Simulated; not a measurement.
# F6CuSn, LDA: a self-consistent calculation at fixed positions

Program: an electronic-structure code (development build), plane waves with its own PAW datasets. The cell is strained, with displaced atoms. It was generated, and needn't be a real material.

## Input

Lengths are in Å, energies in eV and positions fractional. Keys for the starting density, mixing and convergence are left out.

```yaml
crystal:
  lattice:
    - [2.611327, 4.390019, 0.067276]
    - [-2.676539, 4.427669, 0.156614]
    - [-2.735025, 1.604512, 4.541186]
  atoms:
    - { symbol: F, position: [0.406984, 0.561727, 0.249112] }
    - { symbol: F, position: [0.024472, 0.184664, 0.232868] }
    - { symbol: F, position: [0.82193, 0.768838, 0.253555] }
    - { symbol: F, position: [0.575644, 0.424502, 0.757516] }
    - { symbol: F, position: [0.003822, 0.811649, 0.754731] }
    - { symbol: F, position: [0.210668, 0.231483, 0.757686] }
    - { symbol: Cu, position: [0.48134, 0.033907, 0.467511] }
    - { symbol: Sn, position: [0.002427, 0.985893, 0.024573] }
kpoints:
  mp_grid: { grid: [4, 5, 4], shift: [0.5, 0.0, 0.0] }
magnetization:
  spin_polarized: true
  magnetic_field: 379.87
scf:
  occupations: { method: gaussian, width: 0.0237 }
hamiltonian:
  pseudopotentials: { kind: paw }
  xc: lda
basis:
  ecutwfc: 420
```

## Result

- Free energy: -17194.2756 eV per cell, -2149.2845 eV per atom (its zero depends on the PAW datasets)
- Energy extrapolated to zero smearing: -17194.2734 eV per cell
- Valence electrons: 75
- k-points at the start of the run: 40
- Spin: collinear
- Total spin moment of the cell: about 1.0 μB

Electrons near each atom are the smooth valence density's integral over a sphere (radii in Å: F 0.96, Cu 1.40, Sn 1.40). The spheres may overlap, only waves up to 11 Å⁻¹ are summed, and the values aren't ionic charges. The spin moments are the program's own, from other spheres that don't overlap.

| Atom | Electrons | Spin moment, μB |
|---|---|---|
| F 1 | 6.72 | 0.04 |
| F 2 | 6.69 | 0.04 |
| F 3 | 6.77 | 0.02 |
| F 4 | 6.64 | 0.07 |
| F 5 | 6.59 | 0.11 |
| F 6 | 6.62 | 0.09 |
| Cu 7 | 17.69 | 0.62 |
| Sn 8 | 13.37 | 0.00 |

Long-wave Fourier components of the smooth valence density, as its integral over the cell times exp(-iG·r), in electrons:

| h k l | d, Å | Re | Im |
|---|---|---|---|
| 0 0 1 | 4.453 | -4.45 | -4.79 |
| 0 1 1 | 4.390 | 0.15 | -1.42 |
| 1 0 0 | 4.265 | -0.04 | -4.17 |
| 1 1 0 | 4.121 | -0.78 | 4.27 |
| 1 1 1 | 3.766 | 20.4 | 0.76 |
| 1 0 -1 | 3.741 | 20.8 | 0.92 |
| 0 1 0 | 3.671 | 19.5 | -2.89 |
| 0 1 2 | 2.769 | 24.3 | 0.63 |
| 1 0 1 | 2.679 | 24.3 | 1.57 |
| 1 -1 -1 | 2.643 | 6.38 | 2.91 |
| 1 1 -1 | 2.598 | 24.0 | -3.27 |
| 1 2 1 | 2.581 | 7.98 | 0.39 |
| 2 1 0 | 2.552 | 7.98 | 0.51 |
| 1 1 2 | 2.338 | -10.9 | -7.36 |

This state isn't known to be the ground state.
